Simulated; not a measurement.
# NNiSr3, HSE06: a self-consistent calculation at fixed positions

Program: an electronic-structure code (development build), plane waves with its own PAW datasets. The cell is a known structure type with other elements put in, at an estimated volume. It was generated, and needn't be a real material.

## Input

Lengths are in Å, energies in eV and positions fractional. Keys for the starting density, mixing and convergence are left out.

```yaml
crystal:
  lattice:
    - [4.93843061, 0.0, 0.0]
    - [0.0, 4.93843061, 0.0]
    - [0.0, 0.0, 4.93843061]
  atoms:
    - { symbol: "N", position: [0.0, 0.0, 0.0] }
    - { symbol: Ni, position: [0.5, 0.5, 0.5], spin: 2.0 }
    - { symbol: Sr, position: [0.0, 0.5, 0.5] }
    - { symbol: Sr, position: [0.5, 0.0, 0.5] }
    - { symbol: Sr, position: [0.5, 0.5, 0.0] }
kpoints:
  mp_grid: { grid: [2, 2, 2], shift: [0, 0, 0] }
magnetization:
  spin_polarized: true
scf:
  occupations: { method: fermi_dirac }
hamiltonian:
  pseudopotentials: { kind: paw }
  xc: hse06
basis:
  ecutwfc: 420
```

## Result

The hybrid ran on the mesh above. Its free energy and density were then corrected to a 4×4×4 mesh, by adding the change that a PBE run showed between the two meshes.

- Free energy: -16856.1723 eV per cell, -3371.2345 eV per atom (its zero depends on the PAW datasets)
- Valence electrons: 53
- k-points at the start of the run: 4
- Spin: collinear, with every site's spin moment under 0.01 μB

Electrons near each atom are the smooth valence density's integral over a sphere (radii in Å: N 1.02, Ni 1.38, Sr 1.40). The spheres may overlap, only waves up to 11 Å⁻¹ are summed, and the values aren't ionic charges.

| Atom | Electrons |
|---|---|
| N 1 | 4.30 |
| Ni 2 | 18.34 |
| Sr 3 | 8.29 |
| Sr 4 | 8.29 |
| Sr 5 | 8.29 |

Long-wave Fourier components of the smooth valence density, as its integral over the cell times exp(-iG·r), in electrons:

| h k l | d, Å | Re | Im |
|---|---|---|---|
| 0 0 1 | 4.938 | -18.8 | 0.00 |
| 0 1 0 | 4.938 | -18.8 | 0.00 |
| 1 0 0 | 4.938 | -18.8 | 0.00 |
| 0 1 1 | 3.492 | 13.3 | 0.00 |
| 0 1 -1 | 3.492 | 13.3 | 0.00 |
| 1 0 1 | 3.492 | 13.3 | 0.00 |
| 1 0 -1 | 3.492 | 13.3 | 0.00 |
| 1 1 0 | 3.492 | 13.3 | 0.00 |
| 1 -1 0 | 3.492 | 13.3 | 0.00 |
| 1 1 1 | 2.851 | 2.83 | 0.00 |
| 1 1 -1 | 2.851 | 2.83 | 0.00 |
| 1 -1 1 | 2.851 | 2.83 | 0.00 |
| 1 -1 -1 | 2.851 | 2.83 | 0.00 |
| 0 0 2 | 2.469 | 25.5 | 0.00 |

This state isn't known to be the ground state.
